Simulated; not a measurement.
# PLiSeS3Zn, a composed functional: a self-consistent calculation at fixed positions

Program: an electronic-structure code (development build), plane waves with its own PAW datasets. The cell is a crystal's, with a point defect. It was generated, and needn't be a real material.

## Input

Lengths are in Å, energies in eV and positions fractional. Keys for the starting density, mixing and convergence are left out.

```yaml
crystal:
  lattice:
    - [0.010331, 5.744577, 0.033927]
    - [5.84848, 0.010331, 0.050103]
    - [2.890487, 2.851101, -4.407115]
  atoms:
    - { symbol: P, position: [0.731249, 0.246254, 0.484481] }
    - { symbol: Li, position: [0.476602, 0.528483, 0.988774] }
    - { symbol: Se, position: [0.454201, 0.916527, 0.743531] }
    - { symbol: S, position: [0.06639, 0.108955, 0.310716] }
    - { symbol: S, position: [0.75867, 0.320628, 0.773605] }
    - { symbol: S, position: [0.65392, 0.622156, 0.276914] }
    - { symbol: Zn, position: [0.006861, 0.0233, 0.966288] }
kpoints:
  mp_grid: { grid: [4, 4, 4], shift: [0.5, 0.0, 0.5] }
magnetization:
  spin_polarized: false
scf:
  occupations: { method: fermi_dirac }
  lower_state_search: "off"
hamiltonian:
  pseudopotentials: { kind: paw }
  xc: { exchange: { pbe: 0.28, b88: 0.72 }, correlation: pbe }
total_charge: -1
basis:
  ecutwfc: 420
```

## Result

- Free energy: -12473.5849 eV per cell, -1781.9407 eV per atom (its zero depends on the PAW datasets)
- Energy extrapolated to zero smearing: -12473.5345 eV per cell
- Valence electrons: 55
- k-points at the start of the run: 32
- Spin: not polarised

Electrons near each atom are the smooth valence density's integral over a sphere (radii in Å: P 1.39, Li 1.40, Se 1.40, S 1.32, Zn 1.40). The spheres may overlap, only waves up to 11 Å⁻¹ are summed, and the values aren't ionic charges.

| Atom | Electrons |
|---|---|
| P 1 | 6.15 |
| Li 2 | 3.28 |
| Se 3 | 15.75 |
| S 4 | 5.50 |
| S 5 | 5.59 |
| S 6 | 5.51 |
| Zn 7 | 11.32 |

Long-wave Fourier components of the smooth valence density, as its integral over the cell times exp(-iG·r), in electrons:

| h k l | d, Å | Re | Im |
|---|---|---|---|
| 0 1 0 | 4.926 | 18.1 | -1.20 |
| 1 0 0 | 4.852 | -3.80 | 4.87 |
| 0 1 1 | 4.848 | 3.55 | 13.6 |
| 1 0 1 | 4.800 | 9.30 | -15.1 |
| 0 0 1 | 4.448 | 6.73 | 11.3 |
| 1 1 1 | 4.105 | 13.5 | -4.75 |
| 1 -1 0 | 4.091 | 0.41 | 3.22 |
| 1 1 0 | 3.048 | 7.38 | -15.9 |
| 1 -1 1 | 3.017 | 8.73 | -14.9 |
| 1 -1 -1 | 3.006 | 12.0 | 17.2 |
| 1 1 2 | 2.986 | 18.5 | 18.0 |
| 0 2 1 | 2.924 | -5.15 | 3.57 |
| 2 0 1 | 2.872 | 0.17 | 8.89 |
| 0 1 -1 | 2.664 | 7.89 | -9.22 |

This state isn't known to be the ground state.
